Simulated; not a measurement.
# N8B4Li12, r2SCAN: a self-consistent calculation at fixed positions

Program: an electronic-structure code (development build), plane waves with its own PAW datasets. The cell is disordered. It was generated, and needn't be a real material.

## Input

Lengths are in Å, energies in eV and positions fractional. Keys for the starting density, mixing and convergence are left out.

```yaml
crystal:
  lattice:
    - [7.04544, 1.43454, -0.094966]
    - [0.537339, 5.939597, -0.286771]
    - [0.282834, 0.845534, 5.735053]
  atoms:
    - { symbol: "N", position: [0.591992, 0.785861, 0.452218] }
    - { symbol: "N", position: [0.466928, 0.256585, 0.730275] }
    - { symbol: "N", position: [0.407145, 0.862492, 0.778953] }
    - { symbol: "N", position: [0.179502, 0.612819, 0.963923] }
    - { symbol: "N", position: [0.759035, 0.97015, 0.169255] }
    - { symbol: "N", position: [0.001927, 0.43679, 0.475044] }
    - { symbol: "N", position: [0.817841, 0.016634, 0.440729] }
    - { symbol: "N", position: [0.931807, 0.271612, 0.001812] }
    - { symbol: B, position: [0.027211, 0.094868, 0.656909] }
    - { symbol: B, position: [0.763603, 0.545128, 0.610643] }
    - { symbol: B, position: [0.508498, 0.535141, 0.561609] }
    - { symbol: B, position: [0.71857, 0.245462, 0.664471] }
    - { symbol: Li, position: [0.284996, 0.919682, 0.456128] }
    - { symbol: Li, position: [0.758708, 0.365687, 0.302748] }
    - { symbol: Li, position: [0.515379, 0.150613, 0.371116] }
    - { symbol: Li, position: [0.888522, 0.640036, 0.048915] }
    - { symbol: Li, position: [0.333448, 0.561367, 0.265936] }
    - { symbol: Li, position: [0.165465, 0.274174, 0.19693] }
    - { symbol: Li, position: [0.558601, 0.481846, 0.929631] }
    - { symbol: Li, position: [0.690716, 0.891778, 0.742017] }
    - { symbol: Li, position: [0.507325, 0.853838, 0.109431] }
    - { symbol: Li, position: [0.165407, 0.338283, 0.774091] }
    - { symbol: Li, position: [0.029868, 0.739712, 0.602936] }
    - { symbol: Li, position: [0.06865, 0.923043, 0.130812] }
kpoints:
  mp_grid: { grid: [3, 3, 3], shift: [0.5, 0.5, 0.5] }
magnetization:
  spin_polarized: false
scf:
  occupations: { method: methfessel_paxton, width: 0.171 }
  lower_state_search: "off"
hamiltonian:
  pseudopotentials: { kind: paw }
  xc: r2scan
basis:
  ecutwfc: 500
```

## Result

- Free energy: -6150.3359 eV per cell, -256.2640 eV per atom (its zero depends on the PAW datasets)
- Energy extrapolated to zero smearing: -6150.3369 eV per cell
- Valence electrons: 88
- k-points at the start of the run: 14
- Spin: not polarised

Electrons near each atom are the smooth valence density's integral over a sphere (radii in Å: N 1.02, B 1.15, Li 1.40). The spheres may overlap, only waves up to 11 Å⁻¹ are summed, and the values aren't ionic charges.

| Atom | Electrons |
|---|---|
| N 1 | 4.68 |
| N 2 | 4.62 |
| N 3 | 4.41 |
| N 4 | 4.52 |
| N 5 | 4.53 |
| N 6 | 4.66 |
| N 7 | 4.68 |
| N 8 | 4.50 |
| B 9 | 2.25 |
| B 10 | 2.85 |
| B 11 | 2.75 |
| B 12 | 2.77 |
| Li 13 | 3.22 |
| Li 14 | 3.42 |
| Li 15 | 3.24 |
| Li 16 | 3.11 |
| Li 17 | 3.04 |
| Li 18 | 3.03 |
| Li 19 | 3.11 |
| Li 20 | 3.46 |
| Li 21 | 3.16 |
| Li 22 | 3.37 |
| Li 23 | 3.20 |
| Li 24 | 3.11 |

Long-wave Fourier components of the smooth valence density, as its integral over the cell times exp(-iG·r), in electrons:

| h k l | d, Å | Re | Im |
|---|---|---|---|
| 1 0 0 | 6.883 | -0.08 | 7.37 |
| 0 0 1 | 5.770 | -5.82 | 2.66 |
| 0 1 0 | 5.697 | 1.22 | 0.39 |
| 1 1 0 | 5.165 | -1.87 | 0.29 |
| 1 0 1 | 4.503 | 9.16 | -11.6 |
| 1 0 -1 | 4.345 | -0.37 | -0.90 |
| 0 1 1 | 4.244 | -1.44 | -3.25 |
| 1 1 1 | 4.069 | 4.13 | 1.26 |
| 0 1 -1 | 3.888 | -4.67 | 3.50 |
| 1 -1 0 | 3.882 | -6.53 | 12.1 |
| 1 1 -1 | 3.660 | 1.04 | 2.17 |
| 2 0 0 | 3.442 | 5.11 | -0.79 |
| 2 1 0 | 3.402 | -1.22 | 0.90 |
| 1 -1 -1 | 3.281 | -7.23 | 2.68 |

This state isn't known to be the ground state.
